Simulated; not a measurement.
# S2TlCo2, PBEsol +U with spin-orbit coupling: a self-consistent calculation at fixed positions

Program: an electronic-structure code (development build), plane waves with its own PAW datasets. The cell is strained, with displaced atoms. It was generated, and needn't be a real material.

## Input

Lengths are in Å, energies in eV and positions fractional. Keys for the starting density, mixing and convergence are left out.

```yaml
crystal:
  lattice:
    - [0.002016, 3.75126, 0.00779]
    - [3.7167, 0.002016, 0.003949]
    - [1.85252, 1.863148, -6.446626]
  atoms:
    - { symbol: S, position: [0.358585, 0.278527, 0.340714] }
    - { symbol: S, position: [0.666363, 0.667325, 0.691109] }
    - { symbol: Tl, position: [0.963162, 0.033317, 0.045318] }
    - { symbol: Co, position: [0.751047, 0.234161, 0.494958], spin: 3, spin_axis: [0.26611, 0.26764, -0.92604] }
    - { symbol: Co, position: [0.290757, 0.73941, 0.468259], spin: 3, spin_axis: [0.26611, 0.26764, -0.92604] }
kpoints:
  mp_grid: { grid: [5, 5, 3], shift: [0.5, 0.5, 0.0] }
magnetization:
  noncollinear: true
  spin_orbit: true
scf:
  occupations: { method: fermi_dirac, width: 0.0221 }
hamiltonian:
  pseudopotentials: { kind: paw_fr }
  xc: pbesol
  hubbard:
    projectors: all-electron-ortho-atomic
    sites: [{ species: Co, l: d, u: 6.46, j: 0.89 }]
basis:
  ecutwfc: 420
```

## Result

- Free energy: -23281.8676 eV per cell, -4656.3735 eV per atom (its zero depends on the PAW datasets)
- Energy extrapolated to zero smearing: -23281.8671 eV per cell
- Valence electrons: 59
- k-points at the start of the run: 75
- Spin: spinor wavefunctions
- Total spin moment of the cell: about (-0.1, 0.0, 0.1) μB

Electrons near each atom are the smooth valence density's integral over a sphere (radii in Å: S 1.32, Tl 1.40, Co 1.39). The spheres may overlap, only waves up to 11 Å⁻¹ are summed, and the values aren't ionic charges. The spin moments are the program's own, under a smooth weight round each atom that overlaps its neighbours', so an atom can show some of a neighbour's spin and they needn't add up to the total.

| Atom | Electrons | Spin moment (x, y, z), μB |
|---|---|---|
| S 1 | 6.22 | 0.01, -0.02, -0.02 |
| S 2 | 5.51 | -0.01, 0.01, 0.02 |
| Tl 3 | 11.16 | 0.00, 0.00, 0.00 |
| Co 4 | 17.35 | -0.63, 0.91, 1.22 |
| Co 5 | 17.42 | 0.58, -0.95, -1.13 |

Eigenvalues of the Hubbard occupation matrices (spin and orbital together):

- Co 4 3d: 0.11 0.14 0.77 0.92 0.96 0.96 0.97 0.97 0.97 0.98
- Co 5 3d: 0.11 0.15 0.79 0.92 0.96 0.96 0.97 0.97 0.97 0.98

Long-wave Fourier components of the smooth valence density, as the integral over the cell of the density times exp(-iG·r), in electrons:

| h k l | d, Å | Re | Im |
|---|---|---|---|
| 0 0 1 | 6.452 | -25.1 | -6.21 |
| 1 0 0 | 3.606 | 0.73 | 2.61 |
| 1 0 1 | 3.598 | 6.02 | 0.13 |
| 0 1 0 | 3.574 | 6.09 | -2.02 |
| 0 1 1 | 3.570 | 4.33 | -3.80 |
| 0 0 2 | 3.226 | 27.8 | 2.59 |
| 1 0 -1 | 2.833 | 15.2 | 2.03 |
| 1 0 2 | 2.821 | 11.7 | -3.33 |
| 0 1 -1 | 2.815 | 8.44 | 1.82 |
| 0 1 2 | 2.809 | 5.53 | -5.74 |
| 1 1 1 | 2.642 | -13.6 | -3.16 |
| 1 -1 0 | 2.639 | -13.6 | 6.49 |
| 1 1 0 | 2.449 | 25.6 | -1.10 |
| 1 -1 -1 | 2.444 | 24.1 | -3.46 |

This state isn't known to be the ground state.
